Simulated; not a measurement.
# In, a composed functional: a self-consistent calculation at fixed positions

Program: an electronic-structure code (development build), plane waves with its own PAW datasets. The cell is a known structure type with other elements put in, then strained and with its atoms displaced. It was generated, and needn't be a real material.

## Input

Lengths are in Å, energies in eV and positions fractional. Keys for the starting density, mixing and convergence are left out.

```yaml
crystal:
  lattice:
    - [0.001055, 2.804339, -9.0e-06]
    - [2.803635, 0.001055, 0.000591]
    - [1.401858, 1.402704, -2.309885]
  atoms:
    - { symbol: In, position: [0.022867, 0.969403, 0.979342] }
kpoints:
  mp_grid: { grid: [7, 7, 8], shift: [0.0, 0.0, 0.5] }
magnetization:
  spin_polarized: false
scf:
  occupations: { method: fermi_dirac, width: 0.1128 }
  lower_state_search: "off"
hamiltonian:
  pseudopotentials: { kind: paw }
  xc: { exchange: r2scan, correlation: pbe }
basis:
  ecutwfc: 500
```

## Result

- Free energy: -5610.8077 eV per cell, -5610.8077 eV per atom (its zero depends on the PAW datasets)
- Energy extrapolated to zero smearing: -5610.8004 eV per cell
- Valence electrons: 13
- k-points at the start of the run: 196
- Spin: not polarised

Electrons near each atom are the smooth valence density's integral over a sphere (radii in Å: In 1.40). The spheres may overlap, only waves up to 11 Å⁻¹ are summed, and the values aren't ionic charges.

| Atom | Electrons |
|---|---|
| In 1 | 11.77 |

Long-wave Fourier components of the smooth valence density, as its integral over the cell times exp(-iG·r), in electrons:

| h k l | d, Å | Re | Im |
|---|---|---|---|
| 0 1 0 | 2.397 | 5.89 | 1.15 |
| 1 0 1 | 2.397 | 6.01 | -0.08 |
| 1 0 0 | 2.397 | 5.94 | -0.86 |
| 0 1 1 | 2.396 | 5.70 | 1.90 |
| 0 0 1 | 2.310 | 5.71 | 0.74 |
| 1 1 1 | 1.984 | 4.56 | 0.82 |
| 1 -1 0 | 1.982 | 4.37 | -1.53 |
| 1 1 0 | 1.505 | 2.87 | 0.14 |
| 1 1 2 | 1.505 | 2.74 | 0.87 |
| 1 -1 1 | 1.504 | 2.81 | -0.59 |
| 1 -1 -1 | 1.504 | 2.57 | -1.29 |
| 2 0 1 | 1.402 | 2.43 | -0.39 |
| 0 2 1 | 1.402 | 2.14 | 1.21 |
| 0 1 -1 | 1.350 | 2.21 | 0.14 |

This state isn't known to be the ground state.
